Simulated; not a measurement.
# I2O2Cl2, PBE: a self-consistent calculation at fixed positions

Program: an electronic-structure code (development build), plane waves with its own PAW datasets. The cell is strained, with displaced atoms. It was generated, and needn't be a real material.

## Input

Lengths are in Å, energies in eV and positions fractional. Keys for the starting density, mixing and convergence are left out.

```yaml
crystal:
  lattice:
    - [3.916036, -0.003213, 0.020373]
    - [-0.002784, 3.403439, -0.019057]
    - [0.040495, -0.043706, 7.837705]
  atoms:
    - { symbol: I, position: [0.034118, 0.513555, 0.132896] }
    - { symbol: I, position: [0.533125, 0.979235, 0.868082] }
    - { symbol: O, position: [0.922747, 0.023383, 0.992711] }
    - { symbol: O, position: [0.467625, 0.454383, 0.997044] }
    - { symbol: Cl, position: [0.019344, 0.988618, 0.36435] }
    - { symbol: Cl, position: [0.529964, 0.417205, 0.65962] }
kpoints:
  mp_grid: { grid: [5, 5, 3], shift: [0.0, 0.5, 0.5] }
magnetization:
  spin_polarized: false
scf:
  occupations: { method: fermi_dirac }
  lower_state_search: "off"
hamiltonian:
  pseudopotentials: { kind: paw }
  xc: pbe
basis:
  ecutwfc: 420
```

## Result

- Free energy: -18306.1860 eV per cell, -3051.0310 eV per atom (its zero depends on the PAW datasets)
- Energy extrapolated to zero smearing: -18306.1512 eV per cell
- Valence electrons: 60
- k-points at the start of the run: 38
- Spin: not polarised

Electrons near each atom are the smooth valence density's integral over a sphere (radii in Å: I 1.40, O 0.95, Cl 1.28). The spheres may overlap, only waves up to 11 Å⁻¹ are summed, and the values aren't ionic charges.

| Atom | Electrons |
|---|---|
| I 1 | 15.49 |
| I 2 | 16.06 |
| O 3 | 5.95 |
| O 4 | 5.94 |
| Cl 5 | 6.30 |
| Cl 6 | 6.46 |

Long-wave Fourier components of the smooth valence density, as its integral over the cell times exp(-iG·r), in electrons:

| h k l | d, Å | Re | Im |
|---|---|---|---|
| 0 0 1 | 7.837 | 24.6 | 0.82 |
| 0 0 2 | 3.918 | 5.04 | 1.05 |
| 1 0 0 | 3.916 | -0.47 | 1.53 |
| 1 0 1 | 3.518 | -5.67 | -21.6 |
| 1 0 -1 | 3.489 | 3.55 | 23.7 |
| 0 1 0 | 3.403 | 0.59 | -1.33 |
| 0 1 -1 | 3.135 | -2.06 | -9.52 |
| 0 1 1 | 3.109 | 0.81 | 10.3 |
| 1 0 2 | 2.784 | -2.65 | -11.3 |
| 1 0 -2 | 2.756 | 3.39 | 13.0 |
| 0 0 3 | 2.612 | -1.08 | -0.32 |
| 0 1 -2 | 2.584 | 2.65 | -23.9 |
| 1 -1 0 | 2.571 | -4.88 | 3.65 |
| 1 1 0 | 2.567 | -4.39 | 7.12 |

This state isn't known to be the ground state.
